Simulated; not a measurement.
# F6FeNb, BLYP: a self-consistent calculation at fixed positions

Program: an electronic-structure code (development build), plane waves with its own PAW datasets. The cell is strained, with displaced atoms. It was generated, and needn't be a real material.

## Input

Lengths are in Å, energies in eV and positions fractional. Keys for the starting density, mixing and convergence are left out.

```yaml
crystal:
  lattice:
    - [5.48077, 0.07697, -0.035439]
    - [-2.673727, 4.856205, -0.022143]
    - [-2.748835, 1.553243, 4.669517]
  atoms:
    - { symbol: F, position: [0.330051, 0.249331, 0.246167] }
    - { symbol: F, position: [0.739522, 0.834977, 0.253875] }
    - { symbol: F, position: [0.175304, 0.638657, 0.284494] }
    - { symbol: F, position: [0.63221, 0.728346, 0.732608] }
    - { symbol: F, position: [0.285735, 0.183585, 0.752363] }
    - { symbol: F, position: [0.827608, 0.355074, 0.745023] }
    - { symbol: Fe, position: [0.996595, 0.995424, 0.00031] }
    - { symbol: Nb, position: [0.489933, 0.507364, 0.488091] }
kpoints:
  mp_grid: { grid: [4, 4, 4], shift: [0.0, 0.0, 0.5] }
magnetization:
  spin_polarized: false
scf:
  occupations: { method: fermi_dirac }
  lower_state_search: "off"
hamiltonian:
  pseudopotentials: { kind: paw }
  xc: blyp
basis:
  ecutwfc: 420
```

## Result

- Free energy: -13921.5499 eV per cell, -1740.1937 eV per atom (its zero depends on the PAW datasets)
- Energy extrapolated to zero smearing: -13921.4458 eV per cell
- Valence electrons: 71
- k-points at the start of the run: 32
- Spin: not polarised

Electrons near each atom are the smooth valence density's integral over a sphere (radii in Å: F 0.96, Fe 1.40, Nb 1.40). The spheres may overlap, only waves up to 11 Å⁻¹ are summed, and the values aren't ionic charges.

| Atom | Electrons |
|---|---|
| F 1 | 6.71 |
| F 2 | 6.71 |
| F 3 | 6.79 |
| F 4 | 6.74 |
| F 5 | 6.72 |
| F 6 | 6.72 |
| Fe 7 | 15.23 |
| Nb 8 | 12.05 |

Long-wave Fourier components of the smooth valence density, as its integral over the cell times exp(-iG·r), in electrons:

| h k l | d, Å | Re | Im |
|---|---|---|---|
| 0 0 1 | 4.664 | 2.15 | -0.55 |
| 0 1 0 | 4.642 | 1.33 | 0.18 |
| 1 0 0 | 4.545 | 1.00 | -1.04 |
| 1 -1 -1 | 4.481 | 2.17 | -0.49 |
| 1 0 -1 | 4.016 | 29.4 | 2.29 |
| 0 1 1 | 3.979 | 30.3 | -2.74 |
| 1 -1 0 | 3.910 | 29.3 | 1.42 |
| 0 1 -1 | 2.868 | 11.2 | -0.83 |
| 1 1 0 | 2.837 | 3.52 | 0.54 |
| 1 -1 -2 | 2.816 | 9.66 | 2.02 |
| 1 0 1 | 2.809 | 9.48 | -0.47 |
| 1 -2 -1 | 2.769 | 4.69 | 0.89 |
| 2 -1 -1 | 2.739 | 4.19 | 1.30 |
| 1 1 -1 | 2.447 | -13.0 | -0.46 |

This state isn't known to be the ground state.
